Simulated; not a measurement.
# Si2RhCl2, ωPBEh: a self-consistent calculation at fixed positions

Program: an electronic-structure code (development build), plane waves with its own PAW datasets. The cell is a known structure type with other elements put in, then strained and with its atoms displaced. It was generated, and needn't be a real material.

## Input

Lengths are in Å, energies in eV and positions fractional. Keys for the starting density, mixing and convergence are left out.

```yaml
crystal:
  lattice:
    - [-0.132671, 4.191122, -0.144055]
    - [4.216073, -0.132671, -0.112384]
    - [2.171239, 2.195269, -4.841576]
  atoms:
    - { symbol: Si, position: [0.33388, 0.339645, 0.248502] }
    - { symbol: Si, position: [0.627539, 0.652007, 0.739963] }
    - { symbol: Rh, position: [0.919793, 0.034693, 0.968213] }
    - { symbol: Cl, position: [0.778597, 0.210719, 0.506976] }
    - { symbol: Cl, position: [0.242794, 0.678959, 0.533526] }
kpoints:
  mp_grid: { grid: [3, 3, 3], shift: [0, 0, 0] }
magnetization:
  spin_polarized: false
scf:
  occupations: { method: gaussian, width: 0.0383 }
hamiltonian:
  pseudopotentials: { kind: paw }
  xc: wpbeh
basis:
  ecutwfc: 420
```

## Result

The hybrid ran on the mesh above. Its free energy and density were then corrected to a 5×5×4 mesh, by adding the change that a PBE run showed between the two meshes.

- Free energy: -9832.0874 eV per cell, -1966.4175 eV per atom (its zero depends on the PAW datasets)
- Valence electrons: 39
- k-points at the start of the run: 14
- Spin: not polarised

Electrons near each atom are the smooth valence density's integral over a sphere (radii in Å: Si 1.40, Rh 1.40, Cl 1.28). The spheres may overlap, only waves up to 11 Å⁻¹ are summed, and the values aren't ionic charges.

| Atom | Electrons |
|---|---|
| Si 1 | 3.42 |
| Si 2 | 3.59 |
| Rh 3 | 16.03 |
| Cl 4 | 6.57 |
| Cl 5 | 6.44 |

Long-wave Fourier components of the smooth valence density, as its integral over the cell times exp(-iG·r), in electrons:

| h k l | d, Å | Re | Im |
|---|---|---|---|
| 0 0 1 | 4.699 | 3.49 | 4.08 |
| 1 0 1 | 3.923 | 6.76 | 8.03 |
| 0 1 1 | 3.923 | 10.1 | -0.42 |
| 0 1 0 | 3.758 | 9.61 | -3.10 |
| 1 0 0 | 3.719 | 9.89 | 5.76 |
| 1 -1 0 | 3.066 | 3.89 | 10.3 |
| 1 1 1 | 2.870 | 4.53 | 4.17 |
| 1 0 2 | 2.598 | 6.26 | 7.62 |
| 0 1 2 | 2.584 | 10.3 | 1.83 |
| 1 -1 1 | 2.581 | 10.2 | 4.72 |
| 1 -1 -1 | 2.555 | 13.2 | 3.07 |
| 1 1 2 | 2.552 | 12.7 | 6.04 |
| 0 1 -1 | 2.446 | 9.58 | -3.15 |
| 1 0 -1 | 2.424 | 7.99 | 2.56 |

This state isn't known to be the ground state.
